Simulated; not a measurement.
# As2SrOs2, a composed functional: a self-consistent calculation at fixed positions

Program: an electronic-structure code (development build), plane waves with its own PAW datasets. The cell is a known structure type with other elements put in, at an estimated volume. It was generated, and needn't be a real material.

## Input

Lengths are in Å, energies in eV and positions fractional. Keys for the starting density, mixing and convergence are left out.

```yaml
crystal:
  lattice:
    - [2.154471, 3.731652, 0.0]
    - [-2.154471, 3.731652, 0.0]
    - [0.0, 0.0, 7.261978]
  atoms:
    - { symbol: As, position: [0.3333, 0.3334, 0.26] }
    - { symbol: As, position: [0.6667, 0.6666, 0.74] }
    - { symbol: Sr, position: [0.0, 0.0, 0.0] }
    - { symbol: Os, position: [0.3333, 0.3334, 0.62] }
    - { symbol: Os, position: [0.6667, 0.6666, 0.38] }
kpoints:
  mp_grid: { grid: [5, 5, 3], shift: [0.0, 0.0, 0.5] }
magnetization:
  spin_polarized: false
scf:
  occupations: { method: fermi_dirac }
  lower_state_search: "off"
hamiltonian:
  pseudopotentials: { kind: paw }
  xc: { exchange: { b88: 0.78, pbe: 0.22 }, correlation: vwn5 }
basis:
  ecutwfc: 420
```

## Result

- Free energy: -36409.7185 eV per cell, -7281.9437 eV per atom (its zero depends on the PAW datasets)
- Energy extrapolated to zero smearing: -36409.6419 eV per cell
- Valence electrons: 72
- k-points at the start of the run: 24
- Spin: not polarised

Electrons near each atom are the smooth valence density's integral over a sphere (radii in Å: As 1.40, Sr 1.40, Os 1.40). The spheres may overlap, only waves up to 11 Å⁻¹ are summed, and the values aren't ionic charges.

| Atom | Electrons |
|---|---|
| As 1 | 14.24 |
| As 2 | 14.24 |
| Sr 3 | 8.09 |
| Os 4 | 14.63 |
| Os 5 | 14.63 |

Long-wave Fourier components of the smooth valence density, as its integral over the cell times exp(-iG·r), in electrons:

| h k l | d, Å | Re | Im |
|---|---|---|---|
| 0 0 1 | 7.262 | -14.3 | 0.00 |
| 0 1 0 | 3.732 | -16.6 | 0.00 |
| 1 0 0 | 3.732 | -16.6 | 0.00 |
| 1 1 0 | 3.732 | -16.6 | 0.00 |
| 0 0 2 | 3.631 | -15.4 | 0.00 |
| 0 1 1 | 3.319 | 6.48 | 0.00 |
| 0 1 -1 | 3.319 | 19.7 | 0.00 |
| 1 0 1 | 3.319 | 6.47 | 0.00 |
| 1 0 -1 | 3.319 | 19.7 | 0.00 |
| 1 1 1 | 3.319 | 19.7 | 0.00 |
| 1 1 -1 | 3.319 | 6.47 | 0.00 |
| 0 1 2 | 2.602 | 1.05 | 0.00 |
| 0 1 -2 | 2.602 | 23.8 | 0.00 |
| 1 0 2 | 2.602 | 1.04 | 0.00 |

This state isn't known to be the ground state.
